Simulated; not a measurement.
# Bi2O9PbNb2, r2SCAN: a self-consistent calculation at fixed positions

Program: an electronic-structure code (development build), plane waves with its own PAW datasets. The cell is disordered. It was generated, and needn't be a real material.

## Input

Lengths are in Å, energies in eV and positions fractional. Keys for the starting density, mixing and convergence are left out.

```yaml
crystal:
  lattice:
    - [5.707903, -0.535004, -1.239391]
    - [-0.438387, 6.289641, 0.627785]
    - [-0.879918, -0.319272, 5.909743]
  atoms:
    - { symbol: Bi, position: [0.969713, 0.518492, 0.745853] }
    - { symbol: Bi, position: [0.475044, 0.635142, 0.699069] }
    - { symbol: O, position: [0.496286, 0.027998, 0.700649] }
    - { symbol: O, position: [0.707641, 0.189067, 0.550074] }
    - { symbol: Pb, position: [0.764086, 0.858308, 0.397789] }
    - { symbol: O, position: [0.443149, 0.866182, 0.00397] }
    - { symbol: O, position: [0.08599, 0.287865, 0.498433] }
    - { symbol: Nb, position: [0.725972, 0.288675, 0.106149] }
    - { symbol: Nb, position: [0.018632, 0.972093, 0.948354] }
    - { symbol: O, position: [0.285377, 0.289935, 0.822793] }
    - { symbol: O, position: [0.189774, 0.017001, 0.446865] }
    - { symbol: O, position: [0.403816, 0.292278, 0.480039] }
    - { symbol: O, position: [0.479816, 0.582907, 0.115874] }
    - { symbol: O, position: [0.427854, 0.066967, 0.294409] }
kpoints:
  mp_grid: { grid: [4, 3, 3], shift: [0.0, 0.0, 0.0] }
magnetization:
  spin_polarized: false
scf:
  occupations: { method: tetrahedron }
  lower_state_search: "off"
hamiltonian:
  pseudopotentials: { kind: paw }
  xc: r2scan
basis:
  ecutwfc: 500
```

## Result

- Free energy: -50950.4899 eV per cell, -3639.3207 eV per atom (its zero depends on the PAW datasets)
- Valence electrons: 124
- k-points at the start of the run: 19
- Spin: not polarised

Electrons near each atom are the smooth valence density's integral over a sphere (radii in Å: Bi 1.40, O 0.95, Pb 1.40, Nb 1.40). The spheres may overlap, only waves up to 11 Å⁻¹ are summed, and the values aren't ionic charges.

| Atom | Electrons |
|---|---|
| Bi 1 | 12.81 |
| Bi 2 | 12.73 |
| O 3 | 5.35 |
| O 4 | 5.45 |
| Pb 5 | 12.02 |
| O 6 | 5.43 |
| O 7 | 5.41 |
| Nb 8 | 10.75 |
| Nb 9 | 10.77 |
| O 10 | 5.48 |
| O 11 | 5.36 |
| O 12 | 5.35 |
| O 13 | 5.44 |
| O 14 | 5.41 |

Long-wave Fourier components of the smooth valence density, as its integral over the cell times exp(-iG·r), in electrons:

| h k l | d, Å | Re | Im |
|---|---|---|---|
| 0 1 0 | 6.234 | 7.58 | -6.99 |
| 0 0 1 | 5.612 | -7.55 | 13.9 |
| 1 0 0 | 5.420 | -11.8 | 4.10 |
| 1 0 -1 | 4.810 | -7.40 | -5.49 |
| 1 -1 0 | 4.487 | 3.48 | 3.81 |
| 0 1 -1 | 4.186 | 0.96 | 20.4 |
| 0 1 1 | 4.155 | -7.41 | -9.91 |
| 1 -1 -1 | 4.106 | -0.10 | 0.49 |
| 1 1 0 | 3.783 | -3.56 | -5.03 |
| 1 1 -1 | 3.566 | 15.7 | -0.74 |
| 1 0 1 | 3.364 | 9.42 | 4.46 |
| 0 2 0 | 3.117 | 3.93 | 1.41 |
| 1 -1 1 | 3.107 | -9.31 | -6.10 |
| 1 0 -2 | 2.937 | -0.96 | -13.8 |

This state isn't known to be the ground state.
